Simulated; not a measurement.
# K4S5Si2, r2SCAN: a self-consistent calculation at fixed positions

Program: an electronic-structure code (development build), plane waves with its own PAW datasets. The cell is a crystal's, with a point defect. It was generated, and needn't be a real material.

## Input

Lengths are in Å, energies in eV and positions fractional. Keys for the starting density, mixing and convergence are left out.

```yaml
crystal:
  lattice:
    - [0.046675, 6.496872, 0.211509]
    - [6.607323, -3.203454, -0.183568]
    - [-1.016073, 3.000652, -7.339648]
  atoms:
    - { symbol: K, position: [0.593785, 0.851346, 0.626684] }
    - { symbol: K, position: [0.380853, 0.212895, 0.353986] }
    - { symbol: K, position: [0.766931, 0.403743, 0.815494] }
    - { symbol: K, position: [0.22272, 0.620935, 0.179233] }
    - { symbol: S, position: [0.142434, 0.879903, 0.621918] }
    - { symbol: S, position: [0.274013, 0.360917, 0.77587] }
    - { symbol: S, position: [0.74734, 0.677806, 0.253993] }
    - { symbol: S, position: [0.241461, 0.020451, 0.991379] }
    - { symbol: S, position: [0.779867, 0.02371, 0.002067] }
    - { symbol: Si, position: [0.098645, 0.030528, 0.828094] }
    - { symbol: Si, position: [0.905389, 0.930288, 0.198929] }
kpoints:
  mp_grid: { grid: [3, 3, 3], shift: [0.5, 0.0, 0.5] }
magnetization:
  spin_polarized: false
scf:
  occupations: { method: fermi_dirac }
  lower_state_search: "off"
hamiltonian:
  pseudopotentials: { kind: paw }
  xc: r2scan
basis:
  ecutwfc: 500
```

## Result

- Free energy: -11984.6750 eV per cell, -1089.5159 eV per atom (its zero depends on the PAW datasets)
- Energy extrapolated to zero smearing: -11984.6749 eV per cell
- Valence electrons: 74
- k-points at the start of the run: 14
- Spin: not polarised

Electrons near each atom are the smooth valence density's integral over a sphere (radii in Å: K 1.40, S 1.32, Si 1.40). The spheres may overlap, only waves up to 11 Å⁻¹ are summed, and the values aren't ionic charges.

| Atom | Electrons |
|---|---|
| K 1 | 7.85 |
| K 2 | 7.83 |
| K 3 | 7.80 |
| K 4 | 7.80 |
| S 5 | 5.82 |
| S 6 | 5.36 |
| S 7 | 5.77 |
| S 8 | 5.84 |
| S 9 | 5.57 |
| Si 10 | 5.33 |
| Si 11 | 4.28 |

Long-wave Fourier components of the smooth valence density, as its integral over the cell times exp(-iG·r), in electrons:

| h k l | d, Å | Re | Im |
|---|---|---|---|
| 0 0 1 | 7.445 | 6.26 | 3.23 |
| 0 1 0 | 6.578 | 8.61 | 3.02 |
| 1 0 0 | 5.652 | -1.39 | -4.77 |
| 1 -1 0 | 5.413 | 7.15 | -4.95 |
| 1 -1 1 | 5.404 | -3.29 | -0.96 |
| 0 1 -1 | 5.270 | -5.92 | -5.97 |
| 1 0 1 | 5.229 | 4.27 | 2.02 |
| 0 1 1 | 4.647 | 4.39 | -1.02 |
| 1 0 -1 | 4.012 | 11.9 | 0.78 |
| 1 -1 -1 | 3.777 | -2.07 | 4.09 |
| 1 -1 2 | 3.768 | 11.0 | 7.77 |
| 0 0 2 | 3.723 | -11.5 | -1.96 |
| 1 1 0 | 3.659 | -3.47 | 1.59 |
| 1 0 2 | 3.583 | -2.10 | -1.51 |

This state isn't known to be the ground state.
